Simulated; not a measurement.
# TmLi, RPBE: a self-consistent calculation at fixed positions

Program: an electronic-structure code (development build), plane waves with its own PAW datasets. The cell is a known structure type with other elements put in, at an estimated volume. It was generated, and needn't be a real material.

## Input

Lengths are in Å, energies in eV and positions fractional. Keys for the starting density, mixing and convergence are left out.

```yaml
crystal:
  lattice:
    - [3.253108, 0.0, 0.0]
    - [0.0, 3.253108, 0.0]
    - [0.0, 0.0, 3.253108]
  atoms:
    - { symbol: Tm, position: [0.5, 0.5, 0.5] }
    - { symbol: Li, position: [0.0, 0.0, 0.0] }
kpoints:
  mp_grid: { grid: [6, 6, 6], shift: [0.0, 0.0, 0.0] }
magnetization:
  spin_polarized: false
scf:
  occupations: { method: gaussian, width: 0.0116 }
  lower_state_search: "off"
hamiltonian:
  pseudopotentials: { kind: paw }
  xc: rpbe
basis:
  ecutwfc: 420
```

## Result

- Free energy: -13127.3436 eV per cell, -6563.6718 eV per atom (its zero depends on the PAW datasets)
- Energy extrapolated to zero smearing: -13127.3429 eV per cell
- Valence electrons: 26
- k-points at the start of the run: 20
- Spin: not polarised

Electrons near each atom are the smooth valence density's integral over a sphere (radii in Å: Tm 1.40, Li 1.40). The spheres may overlap, only waves up to 11 Å⁻¹ are summed, and the values aren't ionic charges.

| Atom | Electrons |
|---|---|
| Tm 1 | 21.06 |
| Li 2 | 3.18 |

Long-wave Fourier components of the smooth valence density, as its integral over the cell times exp(-iG·r), in electrons:

| h k l | d, Å | Re | Im |
|---|---|---|---|
| 0 0 1 | 3.253 | -14.5 | 0.00 |
| 0 1 0 | 3.253 | -14.5 | 0.00 |
| 1 0 0 | 3.253 | -14.5 | 0.00 |
| 0 1 1 | 2.300 | 14.8 | 0.00 |
| 0 1 -1 | 2.300 | 14.8 | 0.00 |
| 1 0 1 | 2.300 | 14.8 | 0.00 |
| 1 0 -1 | 2.300 | 14.8 | 0.00 |
| 1 1 0 | 2.300 | 14.8 | 0.00 |
| 1 -1 0 | 2.300 | 14.8 | 0.00 |
| 1 1 1 | 1.878 | -9.59 | 0.00 |
| 1 1 -1 | 1.878 | -9.59 | 0.00 |
| 1 -1 1 | 1.878 | -9.59 | 0.00 |
| 1 -1 -1 | 1.878 | -9.59 | 0.00 |
| 0 0 2 | 1.627 | 10.5 | 0.00 |

This state isn't known to be the ground state.
